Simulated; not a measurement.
# Si2As2Ta2, r2SCAN0: a self-consistent calculation at fixed positions

Program: an electronic-structure code (development build), plane waves with its own PAW datasets. The cell is strained, with displaced atoms. It was generated, and needn't be a real material.

## Input

Lengths are in Å, energies in eV and positions fractional. Keys for the starting density, mixing and convergence are left out.

```yaml
crystal:
  lattice:
    - [3.53524, -0.028817, -0.068701]
    - [-0.028817, 3.568598, 0.055139]
    - [-0.154268, 0.123814, 7.7618]
  atoms:
    - { symbol: Si, position: [0.00705, 0.98596, 0.000444] }
    - { symbol: Si, position: [0.501157, 0.501879, 0.990443] }
    - { symbol: As, position: [0.500275, 0.953381, 0.611841] }
    - { symbol: As, position: [0.985809, 0.491318, 0.387143] }
    - { symbol: Ta, position: [0.503157, 0.031519, 0.245603] }
    - { symbol: Ta, position: [9.1e-05, 0.489221, 0.743891] }
kpoints:
  mp_grid: { grid: [3, 3, 2], shift: [0, 0, 0] }
magnetization:
  spin_polarized: false
scf:
  occupations: { method: gaussian, width: 0.1688 }
hamiltonian:
  pseudopotentials: { kind: paw }
  xc: r2scan0
basis:
  ecutwfc: 500
```

## Result

The hybrid ran on the mesh above. Its free energy and density were then corrected to a 5×5×3 mesh, by adding the change that an r2SCAN run showed between the two meshes.

- Free energy: -30888.3612 eV per cell, -5148.0602 eV per atom (its zero depends on the PAW datasets)
- Valence electrons: 64
- k-points at the start of the run: 10
- Spin: not polarised

Electrons near each atom are the smooth valence density's integral over a sphere (radii in Å: Si 1.40, As 1.40, Ta 1.40). The spheres may overlap, only waves up to 11 Å⁻¹ are summed, and the values aren't ionic charges.

| Atom | Electrons |
|---|---|
| Si 1 | 3.82 |
| Si 2 | 3.84 |
| As 3 | 14.29 |
| As 4 | 14.27 |
| Ta 5 | 11.28 |
| Ta 6 | 11.32 |

Long-wave Fourier components of the smooth valence density, as its integral over the cell times exp(-iG·r), in electrons:

| h k l | d, Å | Re | Im |
|---|---|---|---|
| 0 0 1 | 7.755 | -14.8 | 0.11 |
| 0 0 2 | 3.877 | -9.38 | -0.87 |
| 0 1 0 | 3.567 | -0.61 | 0.67 |
| 1 0 0 | 3.533 | -0.04 | 1.09 |
| 0 1 1 | 3.279 | -2.57 | -2.73 |
| 1 0 -1 | 3.263 | -1.16 | -1.37 |
| 0 1 -1 | 3.203 | 4.03 | -1.08 |
| 1 0 1 | 3.169 | 0.35 | -0.43 |
| 0 1 2 | 2.667 | 3.21 | -16.1 |
| 1 0 -2 | 2.663 | 0.67 | -18.1 |
| 0 1 -2 | 2.586 | -2.82 | 19.3 |
| 0 0 3 | 2.585 | 10.6 | 0.19 |
| 1 0 2 | 2.562 | -0.90 | 17.6 |
| 1 -1 0 | 2.530 | -26.5 | 1.60 |

This state isn't known to be the ground state.
